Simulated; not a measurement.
# Ca2Ti2N4, a composed functional: a self-consistent calculation at fixed positions

Program: an electronic-structure code (development build), plane waves with its own PAW datasets. The cell is strained, with displaced atoms. It was generated, and needn't be a real material.

## Input

Lengths are in Å, energies in eV and positions fractional. Keys for the starting density, mixing and convergence are left out.

```yaml
crystal:
  lattice:
    - [3.800169, 0.039846, -0.009302]
    - [0.036573, 3.535498, 0.00727]
    - [-0.017821, 0.015175, 7.389337]
  atoms:
    - { symbol: Ca, position: [0.243047, 0.758337, 0.843596] }
    - { symbol: Ca, position: [0.755055, 0.254694, 0.152135] }
    - { symbol: Ti, position: [0.24581, 0.748926, 0.41676] }
    - { symbol: Ti, position: [0.764249, 0.256705, 0.592751] }
    - { symbol: "N", position: [0.239099, 0.258381, 0.531769] }
    - { symbol: "N", position: [0.748637, 0.757552, 0.476209] }
    - { symbol: "N", position: [0.259082, 0.741209, 0.160318] }
    - { symbol: "N", position: [0.731519, 0.240442, 0.835095] }
kpoints:
  mp_grid: { grid: [3, 3, 2], shift: [0, 0, 0] }
magnetization:
  spin_polarized: false
scf:
  occupations: { method: fermi_dirac }
hamiltonian:
  pseudopotentials: { kind: paw }
  xc:
    exchange: hjs_pbesol
    correlation: pbesol
    exx: { coeff: 0.206, omega: 0.265 }
basis:
  ecutwfc: 420
```

## Result

The hybrid ran on the mesh above. Its free energy and density were then corrected to a 5×5×3 mesh, by adding the change that a PBEsol run showed between the two meshes.

- Free energy: -10090.0477 eV per cell, -1261.2560 eV per atom (its zero depends on the PAW datasets)
- Valence electrons: 64
- k-points at the start of the run: 10
- Spin: not polarised

Electrons near each atom are the smooth valence density's integral over a sphere (radii in Å: Ca 1.40, Ti 1.40, N 1.02). The spheres may overlap, only waves up to 11 Å⁻¹ are summed, and the values aren't ionic charges.

| Atom | Electrons |
|---|---|
| Ca 1 | 8.58 |
| Ca 2 | 8.56 |
| Ti 3 | 12.29 |
| Ti 4 | 12.54 |
| N 5 | 5.18 |
| N 6 | 5.16 |
| N 7 | 4.85 |
| N 8 | 4.93 |

Long-wave Fourier components of the smooth valence density, as its integral over the cell times exp(-iG·r), in electrons:

| h k l | d, Å | Re | Im |
|---|---|---|---|
| 0 0 1 | 7.389 | -12.7 | 0.98 |
| 1 0 0 | 3.800 | 1.02 | -0.03 |
| 0 0 2 | 3.695 | 6.53 | -1.09 |
| 0 1 0 | 3.535 | -0.26 | -0.01 |
| 1 0 -1 | 3.386 | 2.28 | 0.05 |
| 1 0 1 | 3.372 | -4.47 | 0.45 |
| 0 1 1 | 3.194 | 6.29 | 0.25 |
| 0 1 -1 | 3.184 | -5.45 | -0.86 |
| 1 0 -2 | 2.655 | -12.7 | 0.09 |
| 1 0 2 | 2.642 | 13.9 | -1.07 |
| 1 1 0 | 2.615 | 22.7 | -0.37 |
| 1 -1 0 | 2.562 | -22.3 | 0.45 |
| 0 1 2 | 2.559 | -17.4 | 1.68 |
| 0 1 -2 | 2.549 | 16.9 | -0.29 |

This state isn't known to be the ground state.
